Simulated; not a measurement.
# Cl4Be2, a composed functional: a self-consistent calculation at fixed positions

Program: an electronic-structure code (development build), plane waves with its own PAW datasets. The cell is disordered. It was generated, and needn't be a real material.

## Input

Lengths are in Å, energies in eV and positions fractional. Keys for the starting density, mixing and convergence are left out.

```yaml
crystal:
  lattice:
    - [5.730084, 0.91402, 0.067157]
    - [-0.116738, 4.678143, -0.124801]
    - [-0.055114, -0.236659, 5.552651]
  atoms:
    - { symbol: Cl, position: [0.136451, 0.734749, 0.202186] }
    - { symbol: Cl, position: [0.839751, 0.834171, 0.772722] }
    - { symbol: Cl, position: [0.979155, 0.283658, 0.482514] }
    - { symbol: Cl, position: [0.400808, 0.1762, 0.016199] }
    - { symbol: Be, position: [0.643385, 0.654878, 0.212175] }
    - { symbol: Be, position: [0.402589, 0.60565, 0.657881] }
kpoints:
  mp_grid: { grid: [3, 4, 3], shift: [0.0, 0.5, 0.0] }
magnetization:
  spin_polarized: false
scf:
  occupations: { method: fermi_dirac }
  lower_state_search: "off"
hamiltonian:
  pseudopotentials: { kind: paw }
  xc:
    exchange: { pbe: { weight: 1.0, kappa: 0.514, mu: 0.2173 } }
    correlation: pbe
basis:
  ecutwfc: 420
```

## Result

- Free energy: -4481.4335 eV per cell, -746.9056 eV per atom (its zero depends on the PAW datasets)
- Energy extrapolated to zero smearing: -4481.3344 eV per cell
- Valence electrons: 32
- k-points at the start of the run: 18
- Spin: not polarised

Electrons near each atom are the smooth valence density's integral over a sphere (radii in Å: Cl 1.28, Be 1.31). The spheres may overlap, only waves up to 11 Å⁻¹ are summed, and the values aren't ionic charges.

| Atom | Electrons |
|---|---|
| Cl 1 | 6.01 |
| Cl 2 | 6.00 |
| Cl 3 | 6.01 |
| Cl 4 | 6.03 |
| Be 5 | 0.82 |
| Be 6 | 0.80 |

Long-wave Fourier components of the smooth valence density, as its integral over the cell times exp(-iG·r), in electrons:

| h k l | d, Å | Re | Im |
|---|---|---|---|
| 1 0 0 | 5.752 | 6.39 | -1.84 |
| 0 0 1 | 5.545 | 2.16 | -1.17 |
| 0 1 0 | 4.629 | 2.23 | 1.04 |
| 1 0 1 | 4.000 | -13.9 | -4.18 |
| 1 0 -1 | 3.983 | -0.08 | -2.94 |
| 1 1 0 | 3.865 | -3.00 | 4.30 |
| 0 1 -1 | 3.680 | 3.60 | -0.43 |
| 0 1 1 | 3.439 | 2.79 | 4.23 |
| 1 -1 0 | 3.393 | 0.56 | -2.15 |
| 1 1 -1 | 3.255 | -1.55 | 10.6 |
| 1 1 1 | 3.092 | -3.77 | 3.05 |
| 1 -1 1 | 2.965 | -0.57 | -1.35 |
| 2 0 0 | 2.876 | 2.41 | 3.58 |
| 1 -1 -1 | 2.828 | 2.98 | -12.2 |

This state isn't known to be the ground state.
